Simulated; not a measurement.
# P4Nb4Zr4, r2SCAN: a self-consistent calculation at fixed positions

Program: an electronic-structure code (development build), plane waves with its own PAW datasets. The cell is disordered. It was generated, and needn't be a real material.

## Input

Lengths are in Å, energies in eV and positions fractional. Keys for the starting density, mixing and convergence are left out.

```yaml
crystal:
  lattice:
    - [5.979784, 0.347639, 0.604686]
    - [0.475239, 5.691021, 0.53744]
    - [-0.249475, 0.426524, 6.267032]
  atoms:
    - { symbol: P, position: [0.977924, 0.277801, 0.748369] }
    - { symbol: P, position: [0.491738, 0.260305, 0.491683] }
    - { symbol: P, position: [0.841108, 0.180173, 0.478595] }
    - { symbol: P, position: [0.926187, 0.521792, 0.45968] }
    - { symbol: Nb, position: [0.953956, 0.859372, 0.835266] }
    - { symbol: Nb, position: [0.006197, 0.899611, 0.24863] }
    - { symbol: Nb, position: [0.660683, 0.58351, 0.757035] }
    - { symbol: Nb, position: [0.553484, 0.040751, 0.199682] }
    - { symbol: Zr, position: [0.635262, 0.546146, 0.201049] }
    - { symbol: Zr, position: [0.240134, 0.439019, 0.01996] }
    - { symbol: Zr, position: [0.372608, 0.011203, 0.813651] }
    - { symbol: Zr, position: [0.2699, 0.633417, 0.564398] }
kpoints:
  mp_grid: { grid: [3, 3, 3], shift: [0.5, 0.0, 0.5] }
magnetization:
  spin_polarized: false
scf:
  occupations: { method: fermi_dirac }
  lower_state_search: "off"
hamiltonian:
  pseudopotentials: { kind: paw }
  xc: r2scan
basis:
  ecutwfc: 500
```

## Result

- Free energy: -38067.5824 eV per cell, -3172.2985 eV per atom (its zero depends on the PAW datasets)
- Energy extrapolated to zero smearing: -38067.4369 eV per cell
- Valence electrons: 120
- k-points at the start of the run: 14
- Spin: not polarised

Electrons near each atom are the smooth valence density's integral over a sphere (radii in Å: P 1.39, Nb 1.40, Zr 1.40). The spheres may overlap, only waves up to 11 Å⁻¹ are summed, and the values aren't ionic charges.

| Atom | Electrons |
|---|---|
| P 1 | 5.48 |
| P 2 | 5.47 |
| P 3 | 5.65 |
| P 4 | 5.72 |
| Nb 5 | 11.70 |
| Nb 6 | 11.58 |
| Nb 7 | 11.77 |
| Nb 8 | 11.55 |
| Zr 9 | 10.44 |
| Zr 10 | 10.18 |
| Zr 11 | 10.39 |
| Zr 12 | 10.58 |

Long-wave Fourier components of the smooth valence density, as its integral over the cell times exp(-iG·r), in electrons:

| h k l | d, Å | Re | Im |
|---|---|---|---|
| 0 0 1 | 6.203 | 5.60 | 3.61 |
| 1 0 0 | 5.948 | -3.30 | 1.49 |
| 0 1 0 | 5.608 | -1.52 | 12.5 |
| 0 1 1 | 4.509 | 0.76 | -4.67 |
| 1 1 0 | 4.402 | 4.67 | 7.57 |
| 1 0 1 | 4.386 | 4.43 | 1.43 |
| 1 0 -1 | 4.205 | -8.28 | -5.46 |
| 0 1 -1 | 3.881 | 10.1 | 5.06 |
| 1 1 1 | 3.872 | 0.17 | 0.07 |
| 1 -1 0 | 3.821 | 7.75 | -9.85 |
| 1 -1 -1 | 3.368 | 9.25 | -4.09 |
| 1 1 -1 | 3.361 | -19.2 | 4.37 |
| 1 -1 1 | 3.149 | 10.3 | -0.25 |
| 0 0 2 | 3.101 | -18.7 | -0.72 |

This state isn't known to be the ground state.
